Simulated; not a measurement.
# S4Ni6Bi4, PBE: a self-consistent calculation at fixed positions

Program: an electronic-structure code (development build), plane waves with its own PAW datasets. The cell is a known structure type with other elements put in, then strained and with its atoms displaced. It was generated, and needn't be a real material.

## Input

Lengths are in Å, energies in eV and positions fractional. Keys for the starting density, mixing and convergence are left out.

```yaml
crystal:
  lattice:
    - [5.350959, 3.936955, 0.001607]
    - [5.325396, -3.901913, 0.001834]
    - [-0.074564, -3.919467, -5.554356]
  atoms:
    - { symbol: S, position: [0.480226, 0.751234, 0.210361] }
    - { symbol: S, position: [0.070842, 0.681818, 0.808265] }
    - { symbol: S, position: [0.498871, 0.285105, 0.812935] }
    - { symbol: S, position: [0.930904, 0.284558, 0.178067] }
    - { symbol: Ni, position: [0.981266, 0.995238, 0.479045] }
    - { symbol: Ni, position: [0.504092, 0.476092, 0.506509] }
    - { symbol: Bi, position: [0.508535, 0.201783, 0.300368] }
    - { symbol: Bi, position: [0.484343, 0.760144, 0.739043] }
    - { symbol: Ni, position: [0.238517, 0.005761, 0.212087] }
    - { symbol: Ni, position: [0.778229, 0.984453, 0.742993] }
    - { symbol: Bi, position: [0.994519, 0.273226, 0.727441] }
    - { symbol: Bi, position: [0.021551, 0.769567, 0.254757] }
    - { symbol: Ni, position: [0.780641, 0.709218, 0.521124] }
    - { symbol: Ni, position: [0.200645, 0.302616, 0.452203] }
kpoints:
  mp_grid: { grid: [4, 4, 3], shift: [0.0, 0.5, 0.5] }
magnetization:
  spin_polarized: false
scf:
  occupations: { method: fermi_dirac }
  lower_state_search: "off"
hamiltonian:
  pseudopotentials: { kind: paw }
  xc: pbe
basis:
  ecutwfc: 420
```

## Result

- Free energy: -88233.9530 eV per cell, -6302.4252 eV per atom (its zero depends on the PAW datasets)
- Energy extrapolated to zero smearing: -88233.8668 eV per cell
- Valence electrons: 192
- k-points at the start of the run: 24
- Spin: not polarised

Electrons near each atom are the smooth valence density's integral over a sphere (radii in Å: S 1.32, Ni 1.38, Bi 1.40). The spheres may overlap, only waves up to 11 Å⁻¹ are summed, and the values aren't ionic charges.

| Atom | Electrons |
|---|---|
| S 1 | 5.83 |
| S 2 | 5.63 |
| S 3 | 5.44 |
| S 4 | 5.63 |
| Ni 5 | 18.26 |
| Ni 6 | 18.35 |
| Bi 7 | 13.06 |
| Bi 8 | 12.77 |
| Ni 9 | 18.53 |
| Ni 10 | 18.03 |
| Bi 11 | 12.97 |
| Bi 12 | 13.01 |
| Ni 13 | 18.28 |
| Ni 14 | 17.96 |

Long-wave Fourier components of the smooth valence density, as its integral over the cell times exp(-iG·r), in electrons:

| h k l | d, Å | Re | Im |
|---|---|---|---|
| 0 0 1 | 5.554 | -61.5 | -3.38 |
| 1 0 -1 | 5.521 | 31.1 | -5.75 |
| 0 1 0 | 5.495 | 23.5 | -0.28 |
| 1 0 0 | 5.489 | 11.2 | 0.23 |
| 0 1 1 | 5.463 | 2.65 | -5.27 |
| 1 1 0 | 5.338 | 3.37 | 3.09 |
| 1 -1 -1 | 3.919 | -3.07 | -3.96 |
| 1 1 -1 | 3.871 | 5.60 | -9.12 |
| 1 1 1 | 3.827 | -3.21 | -8.07 |
| 1 0 -2 | 3.207 | -5.08 | 5.59 |
| 1 -1 0 | 3.203 | 47.4 | 1.36 |
| 1 -1 -2 | 3.202 | 48.5 | -7.23 |
| 0 1 -1 | 3.202 | 15.4 | 9.35 |
| 1 0 1 | 3.188 | -35.6 | -8.92 |

This state isn't known to be the ground state.
